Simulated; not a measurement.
# Sc2Ge2Au2, PBE: a self-consistent calculation at fixed positions

Program: an electronic-structure code (development build), plane waves with its own PAW datasets. The cell is strained, with displaced atoms. It was generated, and needn't be a real material.

## Input

Lengths are in Å, energies in eV and positions fractional. Keys for the starting density, mixing and convergence are left out.

```yaml
crystal:
  lattice:
    - [2.159201, 3.721957, -0.00978]
    - [-2.162826, 3.72405, -0.047156]
    - [0.059391, -0.052235, 6.776511]
  atoms:
    - { symbol: Sc, position: [0.071727, 0.936422, 0.045123] }
    - { symbol: Sc, position: [0.078507, 0.900835, 0.515538] }
    - { symbol: Ge, position: [0.308242, 0.361728, 0.302124] }
    - { symbol: Ge, position: [0.743719, 0.646676, 0.76651] }
    - { symbol: Au, position: [0.452258, 0.284392, 0.680505] }
    - { symbol: Au, position: [0.64995, 0.665168, 0.221855] }
kpoints:
  mp_grid: { grid: [5, 5, 3], shift: [0.0, 0.5, 0.5] }
magnetization:
  spin_polarized: false
scf:
  occupations: { method: fermi_dirac }
  lower_state_search: "off"
hamiltonian:
  pseudopotentials: { kind: paw }
  xc: pbe
basis:
  ecutwfc: 420
```

## Result

- Free energy: -39162.9006 eV per cell, -6527.1501 eV per atom (its zero depends on the PAW datasets)
- Energy extrapolated to zero smearing: -39162.8755 eV per cell
- Valence electrons: 88
- k-points at the start of the run: 38
- Spin: not polarised

Electrons near each atom are the smooth valence density's integral over a sphere (radii in Å: Sc 1.40, Ge 1.40, Au 1.40). The spheres may overlap, only waves up to 11 Å⁻¹ are summed, and the values aren't ionic charges.

| Atom | Electrons |
|---|---|
| Sc 1 | 9.62 |
| Sc 2 | 9.85 |
| Ge 3 | 13.36 |
| Ge 4 | 13.14 |
| Au 5 | 18.20 |
| Au 6 | 18.20 |

Long-wave Fourier components of the smooth valence density, as the integral over the cell of the density times exp(-iG·r), in electrons:

| h k l | d, Å | Re | Im |
|---|---|---|---|
| 0 0 1 | 6.775 | -7.38 | -2.47 |
| 0 1 0 | 3.739 | -10.6 | 6.10 |
| 1 0 0 | 3.736 | -12.3 | 0.97 |
| 1 1 0 | 3.723 | -5.37 | 4.31 |
| 0 0 2 | 3.388 | -25.9 | -11.1 |
| 0 1 -1 | 3.305 | -4.86 | 6.30 |
| 1 1 -1 | 3.284 | 8.16 | -11.7 |
| 1 0 1 | 3.282 | -1.51 | 6.22 |
| 1 0 -1 | 3.262 | 11.0 | 9.52 |
| 0 1 1 | 3.242 | 8.69 | 11.7 |
| 1 1 1 | 3.242 | -7.93 | -12.5 |
| 0 1 -2 | 2.539 | 24.2 | 6.33 |
| 1 1 -2 | 2.525 | 22.9 | 7.95 |
| 1 0 2 | 2.519 | 24.7 | -8.37 |

This state isn't known to be the ground state.
